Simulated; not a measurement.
# Cs2Cl6Ca2, r2SCAN: a self-consistent calculation at fixed positions

Program: an electronic-structure code (development build), plane waves with its own PAW datasets. The cell is a known structure type with other elements put in, at an estimated volume. It was generated, and needn't be a real material.

## Input

Lengths are in Å, energies in eV and positions fractional. Keys for the starting density, mixing and convergence are left out.

```yaml
crystal:
  lattice:
    - [3.73902, 6.476172, 0.0]
    - [-3.73902, 6.476172, 0.0]
    - [0.0, 0.0, 6.23342]
  atoms:
    - { symbol: Cs, position: [0.3333, 0.3334, 0.75] }
    - { symbol: Cs, position: [0.6666, 0.6667, 0.25] }
    - { symbol: Cl, position: [0.15754, 0.15754, 0.25] }
    - { symbol: Cl, position: [0.84246, 0.31508, 0.75] }
    - { symbol: Cl, position: [0.68492, 0.15754, 0.25] }
    - { symbol: Cl, position: [0.84246, 0.84246, 0.75] }
    - { symbol: Cl, position: [0.15754, 0.68492, 0.25] }
    - { symbol: Cl, position: [0.31508, 0.84246, 0.75] }
    - { symbol: Ca, position: [0.0, 0.0, 0.0] }
    - { symbol: Ca, position: [0.0, 0.0, 0.5] }
kpoints:
  mp_grid: { grid: [3, 3, 3], shift: [0.0, 0.0, 0.5] }
magnetization:
  spin_polarized: false
scf:
  occupations: { method: fermi_dirac, width: 0.0318 }
  lower_state_search: "off"
hamiltonian:
  pseudopotentials: { kind: paw }
  xc: r2scan
basis:
  ecutwfc: 500
```

## Result

- Free energy: -21541.1225 eV per cell, -2154.1123 eV per atom (its zero depends on the PAW datasets)
- Energy extrapolated to zero smearing: -21541.1225 eV per cell
- Valence electrons: 80
- k-points at the start of the run: 8
- Spin: not polarised

Electrons near each atom are the smooth valence density's integral over a sphere (radii in Å: Cs 1.40, Cl 1.28, Ca 1.40). The spheres may overlap, only waves up to 11 Å⁻¹ are summed, and the values aren't ionic charges.

| Atom | Electrons |
|---|---|
| Cs 1 | 6.67 |
| Cs 2 | 6.67 |
| Cl 3 | 6.30 |
| Cl 4 | 6.30 |
| Cl 5 | 6.30 |
| Cl 6 | 6.30 |
| Cl 7 | 6.30 |
| Cl 8 | 6.30 |
| Ca 9 | 8.73 |
| Ca 10 | 8.73 |

Long-wave Fourier components of the smooth valence density, as the integral over the cell of the density times exp(-iG·r), in electrons:

| h k l | d, Å | Re | Im |
|---|---|---|---|
| 1 0 0 | 6.476 | 18.7 | 0.00 |
| 0 1 0 | 6.476 | 18.7 | 0.00 |
| 1 1 0 | 6.476 | 18.7 | 0.00 |
| 0 1 1 | 4.491 | 1.15 | 0.00 |
| 0 1 -1 | 4.491 | -1.15 | 0.00 |
| 1 0 1 | 4.491 | 1.15 | 0.00 |
| 1 0 -1 | 4.491 | -1.15 | 0.00 |
| 1 1 1 | 4.491 | -1.15 | 0.00 |
| 1 1 -1 | 4.491 | 1.15 | 0.00 |
| 1 -1 0 | 3.739 | 12.9 | 0.01 |
| 2 1 0 | 3.739 | 12.9 | 0.00 |
| 1 2 0 | 3.739 | 12.9 | 0.00 |
| 2 0 0 | 3.238 | -3.09 | 0.00 |
| 0 2 0 | 3.238 | -3.09 | 0.00 |

This state isn't known to be the ground state.
